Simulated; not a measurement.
# Nd4Co4Si2C2, a composed functional: a self-consistent calculation at fixed positions

Program: an electronic-structure code (development build), plane waves with its own PAW datasets. The cell is strained, with displaced atoms. It was generated, and needn't be a real material.

## Input

Lengths are in Å, energies in eV and positions fractional. Keys for the starting density, mixing and convergence are left out.

```yaml
crystal:
  lattice:
    - [-1.979657, 3.02548, 4.30253]
    - [8.013721, -0.124215, 0.127512]
    - [1.884513, 3.103912, -4.398728]
  atoms:
    - { symbol: Nd, position: [0.308553, 0.385677, 0.682041] }
    - { symbol: Nd, position: [0.321809, 0.912552, 0.69057] }
    - { symbol: Nd, position: [0.706947, 0.076736, 0.316669] }
    - { symbol: Nd, position: [0.660757, 0.598197, 0.298366] }
    - { symbol: Co, position: [0.835037, 0.266821, 0.813461] }
    - { symbol: Co, position: [0.809238, 0.773665, 0.784022] }
    - { symbol: Co, position: [0.199918, 0.264435, 0.176122] }
    - { symbol: Co, position: [0.22475, 0.741111, 0.22306] }
    - { symbol: Si, position: [0.997627, 0.009013, 0.00627] }
    - { symbol: Si, position: [0.015658, 0.515289, 0.011564] }
    - { symbol: C, position: [0.490914, 0.252395, 0.507128] }
    - { symbol: C, position: [0.471353, 0.753251, 0.484595] }
kpoints:
  mp_grid: { grid: [4, 3, 4], shift: [0.0, 0.5, 0.0] }
magnetization:
  spin_polarized: false
scf:
  occupations: { method: methfessel_paxton, width: 0.0275 }
  lower_state_search: "off"
hamiltonian:
  pseudopotentials: { kind: paw }
  xc: { exchange: rpbe, correlation: lyp }
basis:
  ecutwfc: 420
```

## Result

- Free energy: -51644.4942 eV per cell, -4303.7078 eV per atom (its zero depends on the PAW datasets)
- Energy extrapolated to zero smearing: -51644.4943 eV per cell
- Valence electrons: 140
- k-points at the start of the run: 26
- Spin: not polarised

Electrons near each atom are the smooth valence density's integral over a sphere (radii in Å: Nd 1.40, Co 1.39, Si 1.40, C 1.06). The spheres may overlap, only waves up to 11 Å⁻¹ are summed, and the values aren't ionic charges.

| Atom | Electrons |
|---|---|
| Nd 1 | 11.65 |
| Nd 2 | 11.61 |
| Nd 3 | 11.58 |
| Nd 4 | 11.59 |
| Co 5 | 17.14 |
| Co 6 | 16.99 |
| Co 7 | 17.27 |
| Co 8 | 17.76 |
| Si 9 | 3.58 |
| Si 10 | 3.63 |
| C 11 | 3.78 |
| C 12 | 4.30 |

Long-wave Fourier components of the smooth valence density, as its integral over the cell times exp(-iG·r), in electrons:

| h k l | d, Å | Re | Im |
|---|---|---|---|
| 0 1 0 | 7.371 | 0.42 | -0.18 |
| 0 0 1 | 5.094 | 1.58 | -0.44 |
| 1 0 0 | 4.948 | 2.45 | -3.47 |
| 1 -1 0 | 4.698 | 2.27 | 10.1 |
| 1 -1 -1 | 4.649 | -4.23 | 0.71 |
| 0 1 1 | 4.632 | 1.50 | -2.10 |
| 1 0 -1 | 4.379 | 42.9 | -5.51 |
| 0 1 -1 | 3.856 | -4.96 | -8.81 |
| 1 1 0 | 3.696 | -1.27 | -1.77 |
| 0 2 0 | 3.686 | -44.3 | 8.62 |
| 1 -2 -1 | 3.599 | -44.5 | -2.91 |
| 1 -2 0 | 3.399 | -33.4 | 2.76 |
| 0 2 1 | 3.306 | -42.4 | -0.66 |
| 1 1 -1 | 3.247 | -2.63 | 1.96 |

This state isn't known to be the ground state.
